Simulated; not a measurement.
# Cs2Cu6S4, r2SCAN: a self-consistent calculation at fixed positions

Program: an electronic-structure code (development build), plane waves with its own PAW datasets. The cell is a known structure type with other elements put in, at an estimated volume. It was generated, and needn't be a real material.

## Input

Lengths are in Å, energies in eV and positions fractional. Keys for the starting density, mixing and convergence are left out.

```yaml
crystal:
  lattice:
    - [0.0, 3.954044, 0.0]
    - [7.431013, -1.977022, 0.0]
    - [3.174783, 0.0, -7.767955]
  atoms:
    - { symbol: Cs, position: [0.1354, 0.2708, 0.9574] }
    - { symbol: Cs, position: [0.8646, 0.7292, 0.0426] }
    - { symbol: Cu, position: [0.5942, 0.1884, 0.3623] }
    - { symbol: Cu, position: [0.4058, 0.8116, 0.6377] }
    - { symbol: Cu, position: [0.689, 0.378, 0.5705] }
    - { symbol: Cu, position: [0.311, 0.622, 0.4295] }
    - { symbol: Cu, position: [0.0609, 0.1218, 0.5968] }
    - { symbol: Cu, position: [0.9391, 0.8782, 0.4032] }
    - { symbol: S, position: [0.477, 0.954, 0.2485] }
    - { symbol: S, position: [0.523, 0.046, 0.7515] }
    - { symbol: S, position: [0.1921, 0.3842, 0.3247] }
    - { symbol: S, position: [0.8079, 0.6158, 0.6753] }
kpoints:
  mp_grid: { grid: [5, 3, 3], shift: [0.5, 0.0, 0.5] }
magnetization:
  spin_polarized: false
scf:
  occupations: { method: fermi_dirac }
  lower_state_search: "off"
hamiltonian:
  pseudopotentials: { kind: paw }
  xc: r2scan
basis:
  ecutwfc: 500
```

## Result

- Free energy: -54789.1506 eV per cell, -4565.7626 eV per atom (its zero depends on the PAW datasets)
- Energy extrapolated to zero smearing: -54789.1505 eV per cell
- Valence electrons: 156
- k-points at the start of the run: 23
- Spin: not polarised

Electrons near each atom are the smooth valence density's integral over a sphere (radii in Å: Cs 1.40, Cu 1.40, S 1.32). The spheres may overlap, only waves up to 11 Å⁻¹ are summed, and the values aren't ionic charges.

| Atom | Electrons |
|---|---|
| Cs 1 | 6.74 |
| Cs 2 | 6.74 |
| Cu 3 | 18.63 |
| Cu 4 | 18.63 |
| Cu 5 | 18.65 |
| Cu 6 | 18.65 |
| Cu 7 | 18.70 |
| Cu 8 | 18.70 |
| S 9 | 5.50 |
| S 10 | 5.50 |
| S 11 | 5.44 |
| S 12 | 5.44 |

Long-wave Fourier components of the smooth valence density, as the integral over the cell of the density times exp(-iG·r), in electrons:

| h k l | d, Å | Re | Im |
|---|---|---|---|
| 0 0 1 | 7.768 | -76.5 | 0.00 |
| 0 1 0 | 6.879 | 14.0 | 0.00 |
| 0 1 1 | 6.517 | -4.71 | 0.00 |
| 0 1 -1 | 4.391 | -4.29 | 0.00 |
| 0 1 2 | 4.113 | -13.5 | 0.00 |
| 0 0 2 | 3.884 | 22.0 | 0.00 |
| 1 0 0 | 3.800 | -7.67 | 0.00 |
| 1 -1 0 | 3.800 | -7.67 | 0.00 |
| 0 2 1 | 3.707 | 1.55 | 0.00 |
| 1 0 1 | 3.564 | 9.96 | 0.00 |
| 1 -1 -1 | 3.564 | 9.96 | 0.00 |
| 0 2 0 | 3.439 | -20.7 | 0.00 |
| 1 0 -1 | 3.281 | 4.16 | 0.00 |
| 1 -1 1 | 3.281 | 4.16 | 0.00 |

This state isn't known to be the ground state.
